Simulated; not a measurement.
# V2O2I2, r2SCAN: a self-consistent calculation at fixed positions

Program: an electronic-structure code (development build), plane waves with its own PAW datasets. The cell is a known structure type with other elements put in, then strained and with its atoms displaced. It was generated, and needn't be a real material.

## Input

Lengths are in Å, energies in eV and positions fractional. Keys for the starting density, mixing and convergence are left out.

```yaml
crystal:
  lattice:
    - [3.895655, -0.009955, -0.009513]
    - [-0.009955, 3.955286, -0.037966]
    - [-0.018044, -0.072009, 7.431455]
  atoms:
    - { symbol: V, position: [0.94678, 0.477327, 0.136012] }
    - { symbol: V, position: [0.525855, 0.967186, 0.833516] }
    - { symbol: O, position: [0.963771, 0.993727, 0.994245] }
    - { symbol: O, position: [0.546592, 0.534164, 0.02455] }
    - { symbol: I, position: [0.958271, 0.473854, 0.647575] }
    - { symbol: I, position: [0.471194, 0.995097, 0.362009] }
kpoints:
  mp_grid: { grid: [5, 5, 3], shift: [0.5, 0.5, 0.0] }
magnetization:
  spin_polarized: true
scf:
  occupations: { method: methfessel_paxton, width: 0.0833 }
hamiltonian:
  pseudopotentials: { kind: paw }
  xc: r2scan
basis:
  ecutwfc: 500
```

## Result

- Free energy: -22028.3863 eV per cell, -3671.3977 eV per atom (its zero depends on the PAW datasets)
- Energy extrapolated to zero smearing: -22028.3865 eV per cell
- Valence electrons: 72
- k-points at the start of the run: 38
- Spin: collinear
- Total spin moment of the cell: about 4.0 μB

Electrons near each atom are the smooth valence density's integral over a sphere (radii in Å: V 1.40, O 0.95, I 1.40). The spheres may overlap, only waves up to 11 Å⁻¹ are summed, and the values aren't ionic charges. The spin moments are the program's own, from other spheres that don't overlap.

| Atom | Electrons | Spin moment, μB |
|---|---|---|
| V 1 | 12.13 | 1.40 |
| V 2 | 11.67 | 1.91 |
| O 3 | 5.60 | -0.15 |
| O 4 | 5.67 | -0.18 |
| I 5 | 15.16 | -0.07 |
| I 6 | 15.15 | -0.07 |

Long-wave Fourier components of the smooth valence density, as its integral over the cell times exp(-iG·r), in electrons:

| h k l | d, Å | Re | Im |
|---|---|---|---|
| 0 0 1 | 7.430 | 5.90 | 1.20 |
| 0 1 0 | 3.955 | 0.25 | 0.28 |
| 1 0 0 | 3.896 | -0.59 | 8.39 |
| 0 0 2 | 3.715 | -1.37 | -1.92 |
| 0 1 -1 | 3.519 | -1.20 | 4.68 |
| 0 1 1 | 3.463 | -2.54 | -0.23 |
| 1 0 -1 | 3.457 | 4.74 | 0.64 |
| 1 0 1 | 3.443 | -0.86 | 8.84 |
| 1 -1 0 | 2.782 | -25.2 | -0.51 |
| 1 1 0 | 2.768 | -24.6 | -10.7 |
| 0 1 -2 | 2.734 | 2.56 | -32.9 |
| 1 0 -2 | 2.695 | -3.59 | 30.2 |
| 0 1 2 | 2.682 | -5.23 | 33.8 |
| 1 0 2 | 2.682 | 7.63 | -28.7 |

This state isn't known to be the ground state.
